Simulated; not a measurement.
# Ni2SnMn, r2SCAN +U: a self-consistent calculation at fixed positions

Program: an electronic-structure code (development build), plane waves with its own PAW datasets. The cell matches entry 1537755 of the Crystallography Open Database, at 0.979 times its volume per atom.

## Input

Lengths are in Å, energies in eV and positions fractional. Keys for the starting density, mixing and convergence are left out.

```yaml
crystal:
  lattice:
    - [0.0, 3.008875, 3.008875]
    - [3.008875, 0.0, 3.008875]
    - [3.008875, 3.008875, 0.0]
  atoms:
    - { symbol: Ni, position: [0.25, 0.25, 0.25], spin: 2.0 }
    - { symbol: Ni, position: [0.75, 0.75, 0.75], spin: 2.0 }
    - { symbol: Sn, position: [0.5, 0.5, 0.5] }
    - { symbol: Mn, position: [0.0, 0.0, 0.0], spin: 4.5 }
kpoints:
  mp_grid: { grid: [5, 5, 5], shift: [0.0, 0.0, 0.0] }
magnetization:
  spin_polarized: true
scf:
  occupations: { method: fermi_dirac }
hamiltonian:
  pseudopotentials: { kind: paw }
  xc: r2scan
  hubbard:
    sites:
      - { species: Mn, l: d, u_eff: 4.02 }
      - { species: Ni, l: d, u_eff: 6.9 }
    projectors: all-electron-ortho-atomic
basis:
  ecutwfc: 500
```

## Result

- Free energy: -21627.8954 eV per cell, -5406.9739 eV per atom (its zero depends on the PAW datasets)
- Energy extrapolated to zero smearing: -21627.8806 eV per cell
- Valence electrons: 65
- k-points at the start of the run: 63 (the crystal's symmetry wasn't imposed)
- Spin: collinear
- Total spin moment of the cell: about 5.6 μB

Electrons near each atom are the smooth valence density's integral over a sphere (radii in Å: Ni 1.38, Sn 1.40, Mn 1.40). The spheres may overlap, only waves up to 11 Å⁻¹ are summed, and the values aren't ionic charges. The spin moments are the program's own, from other spheres that don't overlap.

| Atom | Electrons | Spin moment, μB |
|---|---|---|
| Ni 1 | 18.06 | 0.17 |
| Ni 2 | 17.80 | 0.98 |
| Sn 3 | 12.67 | -0.04 |
| Mn 4 | 14.31 | 4.35 |

Long-wave Fourier components of the smooth valence density, as its integral over the cell times exp(-iG·r), in electrons:

| h k l | d, Å | Re | Im |
|---|---|---|---|
| 0 0 1 | 3.474 | 2.00 | -0.17 |
| 0 1 0 | 3.474 | 2.00 | -0.17 |
| 1 0 0 | 3.474 | 2.00 | -0.17 |
| 1 1 1 | 3.474 | 2.00 | 0.17 |
| 0 1 1 | 3.009 | -9.03 | 0.00 |
| 1 0 1 | 3.009 | -8.95 | 0.00 |
| 1 1 0 | 3.009 | -8.95 | 0.00 |
| 0 1 -1 | 2.128 | 35.7 | 0.00 |
| 1 0 -1 | 2.128 | 35.8 | 0.00 |
| 1 1 2 | 2.128 | 35.8 | 0.00 |
| 1 2 1 | 2.128 | 35.8 | 0.00 |
| 1 -1 0 | 2.128 | 35.8 | 0.00 |
| 2 1 1 | 2.128 | 35.7 | 0.00 |
| 0 1 2 | 1.814 | 2.26 | -0.08 |

This state isn't known to be the ground state.
